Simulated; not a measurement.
# Se8TiSrZr2, PBE: a self-consistent calculation at fixed positions

Program: an electronic-structure code (development build), plane waves with its own PAW datasets. The cell is a crystal's, with a point defect. It was generated, and needn't be a real material.

## Input

Lengths are in Å, energies in eV and positions fractional. Keys for the starting density, mixing and convergence are left out.

```yaml
crystal:
  lattice:
    - [6.158813, -0.053992, 0.095609]
    - [-0.064949, 7.680249, 0.079189]
    - [0.097176, 0.066908, 6.290672]
  atoms:
    - { symbol: Se, position: [0.251147, 0.985821, 0.349529] }
    - { symbol: Se, position: [0.274584, 0.51628, 0.357789] }
    - { symbol: Se, position: [0.759255, 0.983463, 0.691941] }
    - { symbol: Se, position: [0.781496, 0.491183, 0.677632] }
    - { symbol: Ti, position: [0.023256, 0.997791, 0.994756] }
    - { symbol: Sr, position: [0.958453, 0.506467, 0.02399] }
    - { symbol: Se, position: [0.206504, 0.247792, 0.85675] }
    - { symbol: Se, position: [0.284961, 0.74634, 0.834913] }
    - { symbol: Se, position: [0.749284, 0.226365, 0.135707] }
    - { symbol: Se, position: [0.708329, 0.750429, 0.171339] }
    - { symbol: Zr, position: [0.989485, 0.274493, 0.458948] }
    - { symbol: Zr, position: [0.018193, 0.737896, 0.482267] }
kpoints:
  mp_grid: { grid: [3, 3, 3], shift: [0.5, 0.5, 0.0] }
magnetization:
  spin_polarized: false
scf:
  occupations: { method: fermi_dirac }
  lower_state_search: "off"
hamiltonian:
  pseudopotentials: { kind: paw }
  xc: pbe
basis:
  ecutwfc: 420
```

## Result

- Free energy: -58173.6821 eV per cell, -4847.8068 eV per atom (its zero depends on the PAW datasets)
- Energy extrapolated to zero smearing: -58173.5662 eV per cell
- Valence electrons: 174
- k-points at the start of the run: 14
- Spin: not polarised

Electrons near each atom are the smooth valence density's integral over a sphere (radii in Å: Se 1.40, Ti 1.40, Sr 1.40, Zr 1.40). The spheres may overlap, only waves up to 11 Å⁻¹ are summed, and the values aren't ionic charges.

| Atom | Electrons |
|---|---|
| Se 1 | 15.08 |
| Se 2 | 15.16 |
| Se 3 | 14.94 |
| Se 4 | 15.25 |
| Ti 5 | 10.87 |
| Sr 6 | 8.58 |
| Se 7 | 15.08 |
| Se 8 | 14.91 |
| Se 9 | 15.14 |
| Se 10 | 14.98 |
| Zr 11 | 10.03 |
| Zr 12 | 10.13 |

Long-wave Fourier components of the smooth valence density, as its integral over the cell times exp(-iG·r), in electrons:

| h k l | d, Å | Re | Im |
|---|---|---|---|
| 0 1 0 | 7.678 | 1.91 | 4.38 |
| 0 0 1 | 6.287 | 2.77 | -0.78 |
| 1 0 0 | 6.156 | 35.7 | 0.38 |
| 0 1 1 | 4.916 | 8.51 | -5.52 |
| 1 -1 0 | 4.845 | -3.24 | 8.84 |
| 0 1 -1 | 4.814 | 6.41 | -5.71 |
| 1 1 0 | 4.762 | 4.62 | -10.9 |
| 1 0 1 | 4.469 | -3.83 | 11.0 |
| 1 0 -1 | 4.332 | 0.58 | 2.13 |
| 1 1 1 | 3.866 | 3.66 | -7.35 |
| 1 -1 1 | 3.858 | 4.58 | 2.74 |
| 0 2 0 | 3.839 | -0.12 | -0.01 |
| 1 -1 -1 | 3.817 | 6.60 | 4.79 |
| 1 1 -1 | 3.729 | 1.43 | -4.01 |

This state isn't known to be the ground state.
